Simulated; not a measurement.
# Pt4Na2, a composed functional: a self-consistent calculation at fixed positions

Program: an electronic-structure code (development build), plane waves with its own PAW datasets. The cell is a slab in vacuum. It was generated, and needn't be a real material.

## Input

Lengths are in Å, energies in eV and positions fractional. Keys for the starting density, mixing and convergence are left out.

```yaml
crystal:
  lattice:
    - [5.163664, 0.0, 0.0]
    - [2.519806, 4.47172, 0.0]
    - [0.0, 0.0, 19.92694331]
  atoms:
    - { symbol: Pt, position: [0.787089, 0.763587, 0.56688309] }
    - { symbol: Pt, position: [0.606762, 0.621409, 0.45729661] }
    - { symbol: Pt, position: [0.772978, 0.265838, 0.56434852] }
    - { symbol: Pt, position: [0.241158, 0.829782, 0.57344185] }
    - { symbol: Na, position: [0.29807, 0.269443, 0.48566132] }
    - { symbol: Na, position: [0.911108, 0.989474, 0.42655815] }
kpoints:
  mp_grid: { grid: [4, 4, 1], shift: [0.5, 0.5, 0.0] }
magnetization:
  spin_polarized: false
scf:
  occupations: { method: fermi_dirac }
hamiltonian:
  pseudopotentials: { kind: paw }
  xc:
    exchange: { pbe: { weight: 1.0, kappa: 1.128, mu: 0.1709 } }
    correlation: { pbe: 1.0 }
efield:
  axis: 3
  dipole_correction: true
  amplitude: -0.197
basis:
  ecutwfc: 420
```

## Result

- Free energy: -52763.4488 eV per cell, -8793.9081 eV per atom (its zero depends on the PAW datasets)
- Energy extrapolated to zero smearing: -52763.3355 eV per cell
- Valence electrons: 90
- k-points at the start of the run: 8
- Spin: not polarised

Electrons near each atom are the smooth valence density's integral over a sphere (radii in Å: Pt 1.40, Na 1.40). The spheres may overlap, only waves up to 11 Å⁻¹ are summed, and the values aren't ionic charges.

| Atom | Electrons |
|---|---|
| Pt 1 | 17.05 |
| Pt 2 | 16.90 |
| Pt 3 | 17.12 |
| Pt 4 | 17.04 |
| Na 5 | 8.39 |
| Na 6 | 8.29 |

Long-wave Fourier components of the smooth valence density, as its integral over the cell times exp(-iG·r), in electrons:

| h k l | d, Å | Re | Im |
|---|---|---|---|
| 0 0 1 | 19.927 | -82.5 | 12.8 |
| 0 0 2 | 9.963 | 62.0 | -21.7 |
| 0 0 3 | 6.642 | -34.3 | 24.3 |
| 0 0 4 | 4.982 | 6.22 | -20.3 |
| 1 0 0 | 4.499 | -0.90 | 19.2 |
| 0 1 0 | 4.472 | 2.92 | 15.2 |
| 1 1 0 | 4.445 | 14.1 | -11.6 |
| 1 0 1 | 4.388 | 0.33 | -14.7 |
| 1 0 -1 | 4.388 | 2.93 | -20.2 |
| 0 1 1 | 4.363 | -5.34 | -10.8 |
| 0 1 -1 | 4.363 | 1.66 | -15.6 |
| 1 1 1 | 4.338 | -11.3 | 13.7 |
| 1 1 -1 | 4.338 | -12.8 | 7.92 |
| 1 0 2 | 4.100 | -1.12 | 7.36 |

This state isn't known to be the ground state.
